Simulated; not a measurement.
# CsZn4Hg3, a composed functional: a self-consistent calculation at fixed positions

Program: an electronic-structure code (development build), plane waves with its own PAW datasets. The cell is a known structure type with other elements put in, then strained and with its atoms displaced. It was generated, and needn't be a real material.

## Input

Lengths are in Å, energies in eV and positions fractional. Keys for the starting density, mixing and convergence are left out.

```yaml
crystal:
  lattice:
    - [4.364734, -0.089051, 0.057344]
    - [-0.089051, 4.327315, -0.125797]
    - [0.145057, -0.318217, 11.13619]
  atoms:
    - { symbol: Cs, position: [0.999435, 0.970109, 0.504427] }
    - { symbol: Zn, position: [0.0202, 0.488133, 0.152276] }
    - { symbol: Zn, position: [0.507124, 0.971601, 0.151414] }
    - { symbol: Zn, position: [0.972005, 0.515164, 0.84088] }
    - { symbol: Zn, position: [0.528137, 0.015788, 0.834577] }
    - { symbol: Hg, position: [0.501974, 0.481145, 0.267893] }
    - { symbol: Hg, position: [0.530429, 0.491368, 0.711429] }
    - { symbol: Hg, position: [0.969642, 0.044343, 0.998957] }
kpoints:
  mp_grid: { grid: [4, 4, 2], shift: [0.0, 0.0, 0.0] }
magnetization:
  spin_polarized: false
scf:
  occupations: { method: fermi_dirac }
  lower_state_search: "off"
hamiltonian:
  pseudopotentials: { kind: paw }
  xc: { exchange: rpw86, correlation: lyp }
basis:
  ecutwfc: 420
```

## Result

- Free energy: -60755.1538 eV per cell, -7594.3942 eV per atom (its zero depends on the PAW datasets)
- Energy extrapolated to zero smearing: -60755.0836 eV per cell
- Valence electrons: 117
- k-points at the start of the run: 20
- Spin: not polarised

Electrons near each atom are the smooth valence density's integral over a sphere (radii in Å: Cs 1.40, Zn 1.40, Hg 1.40). The spheres may overlap, only waves up to 11 Å⁻¹ are summed, and the values aren't ionic charges.

| Atom | Electrons |
|---|---|
| Cs 1 | 6.67 |
| Zn 2 | 11.38 |
| Zn 3 | 11.34 |
| Zn 4 | 11.28 |
| Zn 5 | 11.28 |
| Hg 6 | 18.78 |
| Hg 7 | 18.76 |
| Hg 8 | 18.73 |

Long-wave Fourier components of the smooth valence density, as its integral over the cell times exp(-iG·r), in electrons:

| h k l | d, Å | Re | Im |
|---|---|---|---|
| 0 0 1 | 11.120 | 29.9 | 0.74 |
| 0 0 2 | 5.560 | -25.2 | -5.42 |
| 1 0 0 | 4.361 | -10.8 | 8.88 |
| 0 1 0 | 4.319 | -11.4 | -5.12 |
| 0 1 -1 | 4.106 | 15.2 | -4.92 |
| 1 0 1 | 4.094 | 9.65 | 4.15 |
| 1 0 -1 | 4.027 | 22.0 | 2.80 |
| 0 1 1 | 3.951 | 14.8 | -3.19 |
| 0 0 3 | 3.707 | -11.6 | -0.09 |
| 0 1 -2 | 3.509 | 41.7 | -4.21 |
| 1 0 2 | 3.473 | 41.3 | 2.62 |
| 1 0 -2 | 3.391 | 45.3 | -4.64 |
| 0 1 2 | 3.321 | 41.9 | 1.97 |
| 1 -1 0 | 3.132 | 6.23 | 2.41 |

This state isn't known to be the ground state.
